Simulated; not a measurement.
# Ba2FeMoO5, a composed functional: a self-consistent calculation at fixed positions

Program: an electronic-structure code (development build), plane waves with its own PAW datasets. The cell is a crystal's, with a point defect. It was generated, and needn't be a real material.

## Input

Lengths are in Å, energies in eV and positions fractional. Keys for the starting density, mixing and convergence are left out.

```yaml
crystal:
  lattice:
    - [-0.166614, 3.926305, 3.9247]
    - [3.902498, -0.05483, 3.812916]
    - [3.945984, 3.858007, -0.098317]
  atoms:
    - { symbol: Ba, position: [0.239201, 0.264936, 0.218199] }
    - { symbol: Ba, position: [0.777205, 0.760337, 0.769062] }
    - { symbol: Fe, position: [0.559981, 0.508152, 0.428942] }
    - { symbol: Mo, position: [0.010915, 0.026578, 0.982342] }
    - { symbol: O, position: [0.75697, 0.248242, 0.248027] }
    - { symbol: O, position: [0.240806, 0.702309, 0.81659] }
    - { symbol: O, position: [0.708922, 0.267006, 0.773272] }
    - { symbol: O, position: [0.262325, 0.210599, 0.741599] }
    - { symbol: O, position: [0.744137, 0.778707, 0.229195] }
kpoints:
  mp_grid: { grid: [2, 3, 3], shift: [0, 0, 0] }
magnetization:
  spin_polarized: false
scf:
  occupations: { method: fermi_dirac, width: 0.0167 }
hamiltonian:
  pseudopotentials: { kind: paw }
  xc: { exchange: pbesol, correlation: pbesol, exx: { coeff: 0.31 } }
total_charge: -1
basis:
  ecutwfc: 420
```

## Result

The hybrid ran on the mesh above. Its free energy and density were then corrected to a 4×4×4 mesh, by adding the change that a PBEsol run showed between the two meshes.

- Free energy: -23978.4440 eV per cell, -2664.2716 eV per atom (its zero depends on the PAW datasets)
- Valence electrons: 81
- k-points at the start of the run: 10
- Spin: not polarised

Electrons near each atom are the smooth valence density's integral over a sphere (radii in Å: Ba 1.40, Fe 1.40, Mo 1.40, O 0.95). The spheres may overlap, only waves up to 11 Å⁻¹ are summed, and the values aren't ionic charges.

| Atom | Electrons |
|---|---|
| Ba 1 | 7.58 |
| Ba 2 | 7.55 |
| Fe 3 | 16.59 |
| Mo 4 | 13.76 |
| O 5 | 5.89 |
| O 6 | 5.77 |
| O 7 | 5.77 |
| O 8 | 5.87 |
| O 9 | 5.85 |

Long-wave Fourier components of the smooth valence density, as its integral over the cell times exp(-iG·r), in electrons:

| h k l | d, Å | Re | Im |
|---|---|---|---|
| 1 0 0 | 4.690 | -2.14 | 9.49 |
| 0 0 1 | 4.584 | 3.55 | 0.15 |
| 0 1 0 | 4.518 | -3.31 | -6.41 |
| 1 1 1 | 4.436 | -4.98 | 4.30 |
| 0 1 1 | 4.002 | 15.9 | 5.29 |
| 1 0 1 | 3.918 | 27.3 | -0.45 |
| 1 1 0 | 3.914 | 15.9 | -3.98 |
| 1 0 -1 | 2.875 | 8.14 | -9.15 |
| 1 -1 0 | 2.844 | 19.4 | -3.43 |
| 2 1 1 | 2.772 | 18.2 | -8.10 |
| 0 1 -1 | 2.766 | 16.9 | -4.69 |
| 1 1 2 | 2.757 | 17.7 | 8.87 |
| 1 2 1 | 2.727 | 10.6 | -5.79 |
| 1 -1 -1 | 2.462 | -5.50 | 10.5 |

This state isn't known to be the ground state.
